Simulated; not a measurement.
# Zn4Bi2, a composed functional: a self-consistent calculation at fixed positions

Program: an electronic-structure code (development build), plane waves with its own PAW datasets. The cell is a known structure type with other elements put in, then strained and with its atoms displaced. It was generated, and needn't be a real material.

## Input

Lengths are in Å, energies in eV and positions fractional. Keys for the starting density, mixing and convergence are left out.

```yaml
crystal:
  lattice:
    - [-0.009801, 4.238245, 0.060453]
    - [4.329796, -0.009801, 0.064667]
    - [2.045895, 2.007554, -7.431627]
  atoms:
    - { symbol: Zn, position: [0.511732, 0.008571, 0.999601] }
    - { symbol: Zn, position: [0.989717, 0.506179, 0.994999] }
    - { symbol: Zn, position: [0.328916, 0.32468, 0.344104] }
    - { symbol: Zn, position: [0.674729, 0.674437, 0.656012] }
    - { symbol: Bi, position: [0.138404, 0.143681, 0.721317] }
    - { symbol: Bi, position: [0.847884, 0.858607, 0.282445] }
kpoints:
  mp_grid: { grid: [3, 3, 1], shift: [0, 0, 0] }
magnetization:
  spin_polarized: false
scf:
  occupations: { method: fermi_dirac }
hamiltonian:
  pseudopotentials: { kind: paw }
  xc:
    exchange: pbe
    correlation: pbe
    exx: { coeff: 0.291, omega: 0.131 }
basis:
  ecutwfc: 420
```

## Result

The hybrid ran on the mesh above. Its free energy and density were then corrected to a 5×4×3 mesh, by adding the change that a PBE run showed between the two meshes.

- Free energy: -38076.4691 eV per cell, -6346.0782 eV per atom (its zero depends on the PAW datasets)
- Valence electrons: 78
- k-points at the start of the run: 5
- Spin: not polarised

Electrons near each atom are the smooth valence density's integral over a sphere (radii in Å: Zn 1.40, Bi 1.40). The spheres may overlap, only waves up to 11 Å⁻¹ are summed, and the values aren't ionic charges.

| Atom | Electrons |
|---|---|
| Zn 1 | 11.01 |
| Zn 2 | 11.00 |
| Zn 3 | 10.98 |
| Zn 4 | 11.00 |
| Bi 5 | 12.86 |
| Bi 6 | 12.86 |

Long-wave Fourier components of the smooth valence density, as its integral over the cell times exp(-iG·r), in electrons:

| h k l | d, Å | Re | Im |
|---|---|---|---|
| 0 0 1 | 7.489 | 4.79 | 0.44 |
| 0 1 0 | 4.192 | 4.25 | -0.26 |
| 0 1 1 | 4.125 | 4.02 | -0.71 |
| 1 0 0 | 4.108 | 3.60 | 2.00 |
| 1 0 1 | 4.047 | 4.33 | 2.15 |
| 0 0 2 | 3.745 | -6.31 | 1.07 |
| 0 1 -1 | 3.321 | 2.13 | 0.11 |
| 1 0 -1 | 3.277 | 2.19 | -0.07 |
| 0 1 2 | 3.223 | 2.58 | -0.15 |
| 1 0 2 | 3.186 | 2.78 | 1.22 |
| 1 -1 0 | 3.036 | 16.0 | -0.15 |
| 1 1 1 | 3.020 | 15.9 | 0.80 |
| 1 1 0 | 2.842 | -29.2 | 0.79 |
| 1 -1 1 | 2.814 | -27.9 | -0.91 |

This state isn't known to be the ground state.
